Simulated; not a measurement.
# VO2Li, PBE: a self-consistent calculation at fixed positions

Program: an electronic-structure code (development build), plane waves with its own PAW datasets. The cell is strained, with displaced atoms. It was generated, and needn't be a real material.

## Input

Lengths are in Å, energies in eV and positions fractional. Keys for the starting density, mixing and convergence are left out.

```yaml
crystal:
  lattice:
    - [2.874662, -0.043222, -0.000649]
    - [-1.474762, 2.459014, 0.013608]
    - [-1.450935, 0.860701, 4.80276]
  atoms:
    - { symbol: V, position: [0.496342, 0.512742, 0.493392] }
    - { symbol: O, position: [0.214484, 0.75926, 0.729991] }
    - { symbol: O, position: [0.71562, 0.22302, 0.322054] }
    - { symbol: Li, position: [0.000305, 0.079077, 0.993714] }
kpoints:
  mp_grid: { grid: [7, 7, 4], shift: [0.5, 0.0, 0.0] }
magnetization:
  spin_polarized: false
scf:
  occupations: { method: fermi_dirac }
  lower_state_search: "off"
hamiltonian:
  pseudopotentials: { kind: paw }
  xc: pbe
basis:
  ecutwfc: 420
```

## Result

- Free energy: -4254.7140 eV per cell, -1063.6785 eV per atom (its zero depends on the PAW datasets)
- Energy extrapolated to zero smearing: -4254.6778 eV per cell
- Valence electrons: 28
- k-points at the start of the run: 99
- Spin: not polarised

Electrons near each atom are the smooth valence density's integral over a sphere (radii in Å: V 1.40, O 0.95, Li 1.40). The spheres may overlap, only waves up to 11 Å⁻¹ are summed, and the values aren't ionic charges.

| Atom | Electrons |
|---|---|
| V 1 | 14.08 |
| O 2 | 5.80 |
| O 3 | 5.94 |
| Li 4 | 3.36 |

Long-wave Fourier components of the smooth valence density, as its integral over the cell times exp(-iG·r), in electrons:

| h k l | d, Å | Re | Im |
|---|---|---|---|
| 0 0 1 | 4.798 | -11.3 | 0.20 |
| 1 -1 -1 | 2.474 | -4.42 | 0.76 |
| 1 0 0 | 2.411 | -5.32 | -0.18 |
| 0 0 2 | 2.399 | 2.54 | 2.78 |
| 0 1 0 | 2.398 | -4.66 | -0.19 |
| 1 -1 0 | 2.365 | 0.98 | 0.30 |
| 0 1 1 | 2.316 | 1.05 | -0.20 |
| 1 0 -1 | 2.310 | 1.89 | -2.85 |
| 1 -1 -2 | 2.064 | 12.4 | 3.42 |
| 1 0 1 | 2.026 | 13.2 | 0.76 |
| 0 1 -1 | 2.007 | 12.5 | -0.23 |
| 1 -1 1 | 1.886 | -1.84 | 0.01 |
| 0 1 2 | 1.870 | -1.57 | -1.24 |
| 1 0 -2 | 1.858 | -1.25 | 1.74 |

This state isn't known to be the ground state.
